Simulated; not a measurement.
# PbBr, PBE: a self-consistent calculation at fixed positions

Program: an electronic-structure code (development build), plane waves with its own PAW datasets. The system is an isolated atom, molecule or cluster in a periodic box.

## Input

Lengths are in Å, energies in eV and positions fractional. Keys for the starting density, mixing and convergence are left out.

```yaml
crystal:
  lattice:
    - [7.664243, 0.0, 0.0]
    - [0.0, 9.074619, 0.0]
    - [0.0, 0.0, 9.753182]
  atoms:
    - { symbol: Pb, position: [0.827212, 0.006285, 0.126191] }
    - { symbol: Br, position: [0.6048, 0.935794, 0.928729] }
kpoints:
  mp_grid: { grid: [1, 1, 1], shift: [0.0, 0.0, 0.0] }
magnetization:
  spin_polarized: false
scf:
  occupations: { method: fermi_dirac }
  lower_state_search: "off"
hamiltonian:
  pseudopotentials: { kind: paw }
  xc: pbe
basis:
  ecutwfc: 420
```

## Result

- Free energy: -14688.9076 eV per cell, -7344.4538 eV per atom (its zero depends on the PAW datasets)
- Energy extrapolated to zero smearing: -14688.7951 eV per cell
- Valence electrons: 21
- k-points at the start of the run: 1
- Spin: not polarised

Electrons near each atom are the smooth valence density's integral over a sphere (radii in Å: Pb 1.40, Br 1.40). The spheres may overlap, only waves up to 11 Å⁻¹ are summed, and the values aren't ionic charges.

| Atom | Electrons |
|---|---|
| Pb 1 | 11.87 |
| Br 2 | 6.02 |

Long-wave Fourier components of the smooth valence density, as its integral over the cell times exp(-iG·r), in electrons:

| h k l | d, Å | Re | Im |
|---|---|---|---|
| 0 0 1 | 9.753 | 15.0 | -6.24 |
| 0 1 0 | 9.075 | 18.7 | 2.07 |
| 1 0 0 | 7.664 | 0.74 | 14.7 |
| 0 1 1 | 6.644 | 11.9 | -4.27 |
| 0 1 -1 | 6.644 | 14.6 | 7.85 |
| 1 0 1 | 6.026 | 5.36 | 4.54 |
| 1 0 -1 | 6.026 | -6.05 | 16.1 |
| 1 1 0 | 5.855 | 0.22 | 11.3 |
| 1 -1 0 | 5.855 | 2.16 | 15.2 |
| 1 1 1 | 5.020 | 5.23 | 1.69 |
| 1 1 -1 | 5.020 | -6.77 | 13.7 |
| 1 -1 1 | 5.020 | 5.91 | 6.51 |
| 1 -1 -1 | 5.020 | -3.98 | 15.2 |
| 0 0 2 | 4.877 | 3.05 | -6.61 |

This state isn't known to be the ground state.
